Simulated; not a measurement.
# IrMg3, PBE: a self-consistent calculation at fixed positions

Program: an electronic-structure code (development build), plane waves with its own PAW datasets. The cell is a known structure type with other elements put in, at an estimated volume. It was generated, and needn't be a real material.

## Input

Lengths are in Å, energies in eV and positions fractional. Keys for the starting density, mixing and convergence are left out.

```yaml
crystal:
  lattice:
    - [0.0, 4.40191149, 0.0]
    - [4.40191149, 0.0, 0.0]
    - [2.20095575, 2.20095575, -4.26481896]
  atoms:
    - { symbol: Ir, position: [0.0, 0.0, 0.0] }
    - { symbol: Mg, position: [0.5, 0.5, 0.0] }
    - { symbol: Mg, position: [0.25, 0.75, 0.5] }
    - { symbol: Mg, position: [0.75, 0.25, 0.5] }
kpoints:
  mp_grid: { grid: [5, 5, 4], shift: [0.5, 0.5, 0.0] }
magnetization:
  spin_polarized: false
scf:
  occupations: { method: fermi_dirac }
  lower_state_search: "off"
hamiltonian:
  pseudopotentials: { kind: paw }
  xc: pbe
basis:
  ecutwfc: 420
```

## Result

- Free energy: -17707.2205 eV per cell, -4426.8051 eV per atom (its zero depends on the PAW datasets)
- Energy extrapolated to zero smearing: -17707.1875 eV per cell
- Valence electrons: 47
- k-points at the start of the run: 33
- Spin: not polarised

Electrons near each atom are the smooth valence density's integral over a sphere (radii in Å: Ir 1.40, Mg 1.40). The spheres may overlap, only waves up to 11 Å⁻¹ are summed, and the values aren't ionic charges.

| Atom | Electrons |
|---|---|
| Ir 1 | 15.67 |
| Mg 2 | 8.87 |
| Mg 3 | 8.91 |
| Mg 4 | 8.91 |

Long-wave Fourier components of the smooth valence density, as the integral over the cell of the density times exp(-iG·r), in electrons:

| h k l | d, Å | Re | Im |
|---|---|---|---|
| 0 0 1 | 4.265 | 4.87 | 0.00 |
| 0 1 1 | 3.912 | 4.51 | 0.00 |
| 1 0 1 | 3.912 | 4.51 | 0.00 |
| 0 1 0 | 3.912 | 4.50 | 0.00 |
| 1 0 0 | 3.912 | 4.50 | 0.00 |
| 1 1 1 | 3.113 | 3.07 | 0.00 |
| 1 -1 0 | 3.113 | 3.07 | 0.00 |
| 1 1 2 | 2.514 | 27.5 | 0.00 |
| 1 -1 1 | 2.514 | 27.5 | 0.00 |
| 1 -1 -1 | 2.514 | 27.5 | 0.00 |
| 1 1 0 | 2.514 | 27.5 | 0.00 |
| 0 1 2 | 2.388 | 1.10 | 0.00 |
| 1 0 2 | 2.388 | 1.10 | 0.00 |
| 0 1 -1 | 2.388 | 1.10 | 0.00 |

This state isn't known to be the ground state.
